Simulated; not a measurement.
# Os2, r2SCAN +U: a self-consistent calculation at fixed positions

Program: an electronic-structure code (development build), plane waves with its own PAW datasets. The cell matches entry 9017843 of the Crystallography Open Database, at 1.003 times its volume per atom.

## Input

Lengths are in Å, energies in eV and positions fractional. Keys for the starting density, mixing and convergence are left out.

```yaml
crystal:
  lattice:
    - [2.73663992, 0.0, 0.0]
    - [-1.36831996, 2.36999963, 0.0]
    - [0.0, 0.0, 4.32371291]
  atoms:
    - { symbol: Os, position: [0.33333, 0.66667, 0.25] }
    - { symbol: Os, position: [0.66666, 0.33333, 0.75] }
kpoints:
  mp_grid: { grid: [7, 7, 4], shift: [0.0, 0.0, 0.5] }
magnetization:
  spin_polarized: false
scf:
  occupations: { method: fermi_dirac }
  lower_state_search: "off"
hamiltonian:
  pseudopotentials: { kind: paw }
  xc: r2scan
  hubbard:
    projectors: all-electron-ortho-atomic
    sites: [{ species: Os, l: d, u: 2.08, j: 0.6 }]
basis:
  ecutwfc: 500
```

## Result

- Free energy: -22792.0494 eV per cell, -11396.0247 eV per atom (its zero depends on the PAW datasets)
- Energy extrapolated to zero smearing: -22792.0145 eV per cell
- Valence electrons: 32
- k-points at the start of the run: 16
- Spin: not polarised

Electrons near each atom are the smooth valence density's integral over a sphere (radii in Å: Os 1.40). The spheres may overlap, only waves up to 11 Å⁻¹ are summed, and the values aren't ionic charges.

| Atom | Electrons |
|---|---|
| Os 1 | 15.21 |
| Os 2 | 15.21 |

Eigenvalues of the Hubbard occupation matrices (for one spin):

- Os 1 5d: 0.67 0.69 0.69 0.70 0.70
- Os 2 5d: 0.67 0.69 0.69 0.70 0.70

Long-wave Fourier components of the smooth valence density, as its integral over the cell times exp(-iG·r), in electrons:

| h k l | d, Å | Re | Im |
|---|---|---|---|
| 0 1 0 | 2.370 | -6.74 | 0.00 |
| 1 0 0 | 2.370 | -6.74 | 0.00 |
| 1 -1 0 | 2.370 | -6.74 | 0.00 |
| 0 0 2 | 2.162 | -11.6 | 0.00 |
| 0 1 1 | 2.078 | 9.42 | 0.00 |
| 0 1 -1 | 2.078 | -9.42 | 0.00 |
| 1 0 1 | 2.078 | -9.42 | 0.00 |
| 1 0 -1 | 2.078 | 9.42 | 0.00 |
| 1 -1 1 | 2.078 | 9.42 | 0.00 |
| 1 -1 -1 | 2.078 | -9.42 | 0.00 |
| 0 1 2 | 1.597 | 3.07 | 0.00 |
| 0 1 -2 | 1.597 | 3.07 | 0.00 |
| 1 0 2 | 1.597 | 3.07 | 0.00 |
| 1 0 -2 | 1.597 | 3.07 | 0.00 |

This state isn't known to be the ground state.
